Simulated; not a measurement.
# Cr2W2O8, PBE +U: a self-consistent calculation at fixed positions

Program: an electronic-structure code (development build), plane waves with its own PAW datasets. The cell is a known structure type with other elements put in, at an estimated volume. It was generated, and needn't be a real material.

## Input

Lengths are in Å, energies in eV and positions fractional. Keys for the starting density, mixing and convergence are left out.

```yaml
crystal:
  lattice:
    - [4.55940997, 2.86816977, 0.0]
    - [4.55940997, -2.86816977, 0.0]
    - [0.18244726, 0.0, -4.5622963]
  atoms:
    - { symbol: Cr, position: [0.259, 0.259, 0.5142] }
    - { symbol: Cr, position: [0.741, 0.741, 0.4858] }
    - { symbol: W, position: [0.7716, 0.2284, 0.0] }
    - { symbol: W, position: [0.2284, 0.7716, 0.0] }
    - { symbol: O, position: [0.3953, 0.9055, 0.6988] }
    - { symbol: O, position: [0.0945, 0.6047, 0.3012] }
    - { symbol: O, position: [0.6047, 0.0945, 0.3012] }
    - { symbol: O, position: [0.9055, 0.3953, 0.6988] }
    - { symbol: O, position: [0.1141, 0.1141, 0.2209] }
    - { symbol: O, position: [0.8859, 0.8859, 0.7791] }
    - { symbol: O, position: [0.4023, 0.4023, 0.8025] }
    - { symbol: O, position: [0.5977, 0.5977, 0.1975] }
kpoints:
  mp_grid: { grid: [4, 4, 4], shift: [0.0, 0.0, 0.0] }
magnetization:
  spin_polarized: true
scf:
  occupations: { method: cold, width: 0.045 }
hamiltonian:
  pseudopotentials: { kind: paw }
  xc: pbe
  hubbard:
    projectors: all-electron-ortho-atomic
    sites: [{ species: Cr, l: d, u_eff: 2.02 }]
basis:
  ecutwfc: 420
```

## Result

- Free energy: -32066.2683 eV per cell, -2672.1890 eV per atom (its zero depends on the PAW datasets)
- Energy extrapolated to zero smearing: -32066.2683 eV per cell
- Valence electrons: 104
- k-points at the start of the run: 36 (the crystal's symmetry wasn't imposed)
- Spin: collinear
- Total spin moment of the cell: about 0.0 μB

Electrons near each atom are the smooth valence density's integral over a sphere (radii in Å: Cr 1.40, W 1.40, O 0.95). The spheres may overlap, only waves up to 11 Å⁻¹ are summed, and the values aren't ionic charges. The spin moments are the program's own, from other spheres that don't overlap.

| Atom | Electrons | Spin moment, μB |
|---|---|---|
| Cr 1 | 14.72 | -2.23 |
| Cr 2 | 14.72 | 2.23 |
| W 3 | 13.36 | 0.00 |
| W 4 | 13.36 | 0.00 |
| O 5 | 5.86 | 0.00 |
| O 6 | 5.86 | 0.00 |
| O 7 | 5.86 | 0.00 |
| O 8 | 5.86 | 0.00 |
| O 9 | 5.83 | 0.01 |
| O 10 | 5.83 | -0.01 |
| O 11 | 5.83 | 0.01 |
| O 12 | 5.83 | -0.01 |

Long-wave Fourier components of the smooth valence density, as its integral over the cell times exp(-iG·r), in electrons:

| h k l | d, Å | Re | Im |
|---|---|---|---|
| 0 1 0 | 4.854 | 1.25 | 0.00 |
| 1 0 0 | 4.854 | 1.25 | 0.00 |
| 0 0 1 | 4.562 | -3.80 | 0.00 |
| 1 1 0 | 4.556 | -4.04 | 0.00 |
| 0 1 1 | 3.360 | 3.32 | 0.00 |
| 1 0 1 | 3.360 | 3.32 | 0.00 |
| 1 1 1 | 3.290 | 37.4 | 0.00 |
| 1 0 -1 | 3.290 | 0.71 | 0.00 |
| 0 1 -1 | 3.290 | 0.71 | 0.00 |
| 1 1 -1 | 3.161 | 37.9 | 0.00 |
| 1 -1 0 | 2.868 | 4.95 | 0.00 |
| 2 1 0 | 2.684 | 1.88 | 0.00 |
| 1 2 0 | 2.684 | 1.88 | 0.00 |
| 1 -1 1 | 2.428 | -17.7 | 0.00 |

This state isn't known to be the ground state.
